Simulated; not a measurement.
# F12Ag2Pd2, PBE: a self-consistent calculation at fixed positions

Program: an electronic-structure code (development build), plane waves with its own PAW datasets. The cell is strained, with displaced atoms. It was generated, and needn't be a real material.

## Input

Lengths are in Å, energies in eV and positions fractional. Keys for the starting density, mixing and convergence are left out.

```yaml
crystal:
  lattice:
    - [2.307496, 4.295114, 0.080632]
    - [-5.076194, 0.149292, 0.062502]
    - [-2.372038, -0.966597, 9.605845]
  atoms:
    - { symbol: F, position: [0.348315, 0.923847, 0.143782] }
    - { symbol: F, position: [0.614901, 0.052339, 0.861164] }
    - { symbol: F, position: [0.000751, 0.456967, 0.372784] }
    - { symbol: F, position: [0.975064, 0.504964, 0.631744] }
    - { symbol: Ag, position: [0.490237, 0.515382, 0.501673] }
    - { symbol: F, position: [0.759288, 0.892652, 0.364595] }
    - { symbol: F, position: [0.250397, 0.132017, 0.627433] }
    - { symbol: Ag, position: [0.004134, 0.011519, 0.999086] }
    - { symbol: F, position: [0.423713, 0.189292, 0.375446] }
    - { symbol: F, position: [0.560967, 0.805641, 0.625729] }
    - { symbol: F, position: [0.973628, 0.262177, 0.127815] }
    - { symbol: F, position: [0.024907, 0.73897, 0.868127] }
    - { symbol: F, position: [0.651609, 0.522378, 0.136154] }
    - { symbol: F, position: [0.34178, 0.441946, 0.873816] }
    - { symbol: Pd, position: [0.707987, 0.218567, 0.251272] }
    - { symbol: Pd, position: [0.308846, 0.780718, 0.745112] }
kpoints:
  mp_grid: { grid: [4, 4, 2], shift: [0.5, 0.5, 0.5] }
magnetization:
  spin_polarized: false
scf:
  occupations: { method: fermi_dirac }
  lower_state_search: "off"
hamiltonian:
  pseudopotentials: { kind: paw }
  xc: pbe
basis:
  ecutwfc: 420
```

## Result

- Free energy: -38812.3621 eV per cell, -2425.7726 eV per atom (its zero depends on the PAW datasets)
- Energy extrapolated to zero smearing: -38812.2080 eV per cell
- Valence electrons: 158
- k-points at the start of the run: 16
- Spin: not polarised

Electrons near each atom are the smooth valence density's integral over a sphere (radii in Å: F 0.96, Ag 1.40, Pd 1.40). The spheres may overlap, only waves up to 11 Å⁻¹ are summed, and the values aren't ionic charges.

| Atom | Electrons |
|---|---|
| F 1 | 6.63 |
| F 2 | 6.66 |
| F 3 | 6.68 |
| F 4 | 6.63 |
| Ag 5 | 18.02 |
| F 6 | 6.74 |
| F 7 | 6.68 |
| Ag 8 | 17.88 |
| F 9 | 6.66 |
| F 10 | 6.77 |
| F 11 | 6.73 |
| F 12 | 6.68 |
| F 13 | 6.74 |
| F 14 | 6.66 |
| Pd 15 | 18.50 |
| Pd 16 | 18.09 |

Long-wave Fourier components of the smooth valence density, as its integral over the cell times exp(-iG·r), in electrons:

| h k l | d, Å | Re | Im |
|---|---|---|---|
| 0 0 1 | 9.599 | -1.68 | -0.08 |
| 0 0 2 | 4.799 | -3.78 | -0.69 |
| 0 1 0 | 4.462 | 5.23 | -2.23 |
| 0 1 1 | 4.374 | -6.05 | -2.31 |
| 1 0 0 | 4.347 | -10.1 | -1.57 |
| 1 -1 -1 | 4.162 | 4.61 | -3.13 |
| 1 -1 0 | 4.094 | -4.87 | 4.08 |
| 1 0 -1 | 4.090 | -4.91 | 2.16 |
| 1 0 1 | 3.842 | 57.9 | -2.05 |
| 0 1 -1 | 3.783 | 57.7 | -1.21 |
| 0 1 2 | 3.627 | -4.69 | 1.29 |
| 1 -1 -2 | 3.592 | 54.7 | 0.96 |
| 1 -1 1 | 3.465 | -4.62 | -2.12 |
| 1 0 -2 | 3.364 | 11.9 | -2.82 |

This state isn't known to be the ground state.
